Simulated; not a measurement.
# TmN, a composed functional: a self-consistent calculation at fixed positions

Program: an electronic-structure code (development build), plane waves with its own PAW datasets. The cell is a known structure type with other elements put in, at an estimated volume. It was generated, and needn't be a real material.

## Input

Lengths are in Å, energies in eV and positions fractional. Keys for the starting density, mixing and convergence are left out.

```yaml
crystal:
  lattice:
    - [0.0, 2.418807, 2.418807]
    - [2.418807, 0.0, 2.418807]
    - [2.418807, 2.418807, 0.0]
  atoms:
    - { symbol: Tm, position: [0.0, 0.0, 0.0], spin: 2.0 }
    - { symbol: "N", position: [0.5, 0.5, 0.5] }
kpoints:
  mp_grid: { grid: [6, 6, 6], shift: [0, 0, 0] }
magnetization:
  spin_polarized: true
scf:
  occupations: { method: fermi_dirac }
hamiltonian:
  pseudopotentials: { kind: paw }
  xc:
    exchange: pbe
    correlation: pbe
    exx: { coeff: 0.355, omega: 0.262 }
basis:
  ecutwfc: 420
```

## Result

- Free energy: -13298.2699 eV per cell, -6649.1350 eV per atom (its zero depends on the PAW datasets)
- Energy extrapolated to zero smearing: -13298.2699 eV per cell
- Valence electrons: 28
- k-points at the start of the run: 16
- Spin: collinear
- Total spin moment of the cell: about 2.0 μB

Electrons near each atom are the smooth valence density's integral over a sphere (radii in Å: Tm 1.40, N 1.02). The spheres may overlap, only waves up to 11 Å⁻¹ are summed, and the values aren't ionic charges. The spin moments are the program's own, from other spheres that don't overlap.

| Atom | Electrons | Spin moment, μB |
|---|---|---|
| Tm 1 | 20.77 | 2.00 |
| N 2 | 4.89 | -0.02 |

Long-wave Fourier components of the smooth valence density, as its integral over the cell times exp(-iG·r), in electrons:

| h k l | d, Å | Re | Im |
|---|---|---|---|
| 0 0 1 | 2.793 | 11.6 | 0.00 |
| 0 1 0 | 2.793 | 11.6 | 0.00 |
| 1 0 0 | 2.793 | 11.6 | 0.00 |
| 1 1 1 | 2.793 | 11.6 | 0.00 |
| 0 1 1 | 2.419 | 16.3 | 0.00 |
| 1 0 1 | 2.419 | 16.4 | 0.00 |
| 1 1 0 | 2.419 | 16.4 | 0.00 |
| 0 1 -1 | 1.710 | 11.0 | 0.00 |
| 1 0 -1 | 1.710 | 11.0 | 0.00 |
| 1 1 2 | 1.710 | 11.0 | 0.00 |
| 1 2 1 | 1.710 | 11.0 | 0.00 |
| 1 -1 0 | 1.710 | 11.0 | 0.00 |
| 2 1 1 | 1.710 | 11.0 | 0.00 |
| 0 1 2 | 1.459 | 6.82 | 0.00 |

This state isn't known to be the ground state. An open f shell has many self-consistent states, and a run often ends in a higher one.
